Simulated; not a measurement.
# Mg2Eu2Sb2, a composed functional: a self-consistent calculation at fixed positions

Program: an electronic-structure code (development build), plane waves with its own PAW datasets. The cell is a known structure type with other elements put in, at an estimated volume. It was generated, and needn't be a real material.

## Input

Lengths are in Å, energies in eV and positions fractional. Keys for the starting density, mixing and convergence are left out.

```yaml
crystal:
  lattice:
    - [4.960358, 0.0, 0.0]
    - [0.0, 4.960358, 0.0]
    - [0.0, 0.0, 8.144668]
  atoms:
    - { symbol: Mg, position: [0.0, 0.0, 0.0] }
    - { symbol: Mg, position: [0.5, 0.5, 0.0] }
    - { symbol: Eu, position: [0.5, 0.0, 0.63839] }
    - { symbol: Eu, position: [0.0, 0.5, 0.36161] }
    - { symbol: Sb, position: [0.5, 0.0, 0.22429] }
    - { symbol: Sb, position: [0.0, 0.5, 0.77571] }
kpoints:
  mp_grid: { grid: [2, 2, 1], shift: [0, 0, 0] }
magnetization:
  spin_polarized: false
scf:
  occupations: { method: fermi_dirac }
hamiltonian:
  pseudopotentials: { kind: paw }
  xc:
    exchange: pbe
    correlation: pbe
    exx: { coeff: 0.379, omega: 0.175 }
basis:
  ecutwfc: 420
```

## Result

The hybrid ran on the mesh above. Its free energy and density were then corrected to a 4×4×3 mesh, by adding the change that a PBE run showed between the two meshes.

- Free energy: -34356.3879 eV per cell, -5726.0647 eV per atom (its zero depends on the PAW datasets)
- Valence electrons: 84
- Spin: not polarised

Electrons near each atom are the smooth valence density's integral over a sphere (radii in Å: Mg 1.40, Eu 1.40, Sb 1.40). The spheres may overlap, only waves up to 11 Å⁻¹ are summed, and the values aren't ionic charges.

| Atom | Electrons |
|---|---|
| Mg 1 | 8.75 |
| Mg 2 | 8.75 |
| Eu 3 | 14.35 |
| Eu 4 | 14.35 |
| Sb 5 | 13.06 |
| Sb 6 | 13.06 |

Long-wave Fourier components of the smooth valence density, as its integral over the cell times exp(-iG·r), in electrons:

| h k l | d, Å | Re | Im |
|---|---|---|---|
| 0 0 1 | 8.145 | 3.30 | 0.00 |
| 0 1 1 | 4.237 | 0.00 | -3.86 |
| 0 1 -1 | 4.237 | 0.00 | 3.86 |
| 1 0 1 | 4.237 | 0.00 | 3.84 |
| 1 0 -1 | 4.237 | 0.00 | -3.81 |
| 0 0 2 | 4.072 | -8.70 | 0.00 |
| 1 1 0 | 3.507 | -26.3 | 0.00 |
| 1 -1 0 | 3.507 | -26.3 | 0.00 |
| 1 1 1 | 3.221 | 24.2 | 0.00 |
| 1 1 -1 | 3.221 | 24.3 | 0.00 |
| 1 -1 1 | 3.221 | 24.2 | 0.00 |
| 1 -1 -1 | 3.221 | 24.3 | 0.00 |
| 0 1 2 | 3.147 | 0.00 | -25.0 |
| 0 1 -2 | 3.147 | 0.00 | 25.0 |

A later search on this cell and these settings reached a lower state, so the state above isn't the ground state.
